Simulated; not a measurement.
# Al2Ag2PdCl4Tl2, a composed functional: a self-consistent calculation at fixed positions

Program: an electronic-structure code (development build), plane waves with its own PAW datasets. The cell is a stack of two films. It was generated, and needn't be a real material.

## Input

Lengths are in Å, energies in eV and positions fractional. Keys for the starting density, mixing and convergence are left out.

```yaml
crystal:
  lattice:
    - [3.693962, -0.073631, -0.000174]
    - [0.165249, -8.476323, -0.186994]
    - [-0.00051, 0.243724, 10.549023]
  atoms:
    - { symbol: Al, position: [0.833029, 0.246338, 0.148005] }
    - { symbol: Al, position: [0.342189, 0.028487, 0.040959] }
    - { symbol: Ag, position: [0.356198, 0.742205, 0.161407] }
    - { symbol: Ag, position: [0.832694, 0.528623, 0.044956] }
    - { symbol: Pd, position: [0.068094, 0.14561, 0.489493] }
    - { symbol: Cl, position: [0.015397, 0.415901, 0.674586] }
    - { symbol: Cl, position: [0.019747, 0.437421, 0.386053] }
    - { symbol: Cl, position: [0.105833, 0.961913, 0.328773] }
    - { symbol: Cl, position: [0.963242, 0.955115, 0.681389] }
    - { symbol: Tl, position: [0.492787, 0.700661, 0.498866] }
    - { symbol: Tl, position: [0.465574, 0.188771, 0.894876] }
kpoints:
  mp_grid: { grid: [5, 2, 2], shift: [0.0, 0.0, 0.5] }
magnetization:
  spin_polarized: false
scf:
  occupations: { method: gaussian, width: 0.0173 }
  lower_state_search: "off"
hamiltonian:
  pseudopotentials: { kind: paw }
  xc: { exchange: rpbe, correlation: none }
basis:
  ecutwfc: 420
```

## Result

- Free energy: -49936.8136 eV per cell, -4539.7103 eV per atom (its zero depends on the PAW datasets)
- Energy extrapolated to zero smearing: -49936.8126 eV per cell
- Valence electrons: 116
- k-points at the start of the run: 10
- Spin: not polarised

Electrons near each atom are the smooth valence density's integral over a sphere (radii in Å: Al 1.40, Ag 1.40, Pd 1.40, Cl 1.28, Tl 1.40). The spheres may overlap, only waves up to 11 Å⁻¹ are summed, and the values aren't ionic charges.

| Atom | Electrons |
|---|---|
| Al 1 | 1.73 |
| Al 2 | 2.28 |
| Ag 3 | 17.92 |
| Ag 4 | 17.92 |
| Pd 5 | 16.99 |
| Cl 6 | 6.09 |
| Cl 7 | 6.14 |
| Cl 8 | 6.29 |
| Cl 9 | 6.13 |
| Tl 10 | 11.11 |
| Tl 11 | 11.35 |

Long-wave Fourier components of the smooth valence density, as its integral over the cell times exp(-iG·r), in electrons:

| h k l | d, Å | Re | Im |
|---|---|---|---|
| 0 0 1 | 10.541 | -2.56 | -15.2 |
| 0 1 0 | 8.465 | -4.08 | 2.76 |
| 0 1 -1 | 6.751 | -36.8 | 0.54 |
| 0 1 1 | 6.459 | 3.56 | 12.4 |
| 0 0 2 | 5.271 | 26.3 | -12.7 |
| 0 1 -2 | 4.568 | -32.5 | -21.7 |
| 0 1 2 | 4.386 | 15.1 | 2.49 |
| 0 2 0 | 4.232 | -3.69 | -19.8 |
| 0 2 -1 | 3.990 | 6.19 | -4.75 |
| 0 2 1 | 3.868 | 2.17 | 6.17 |
| 1 0 0 | 3.692 | 10.4 | -9.17 |
| 0 0 3 | 3.514 | -13.5 | -13.7 |
| 1 0 1 | 3.486 | -24.2 | 12.9 |
| 1 0 -1 | 3.483 | -8.28 | 9.62 |

This state isn't known to be the ground state.
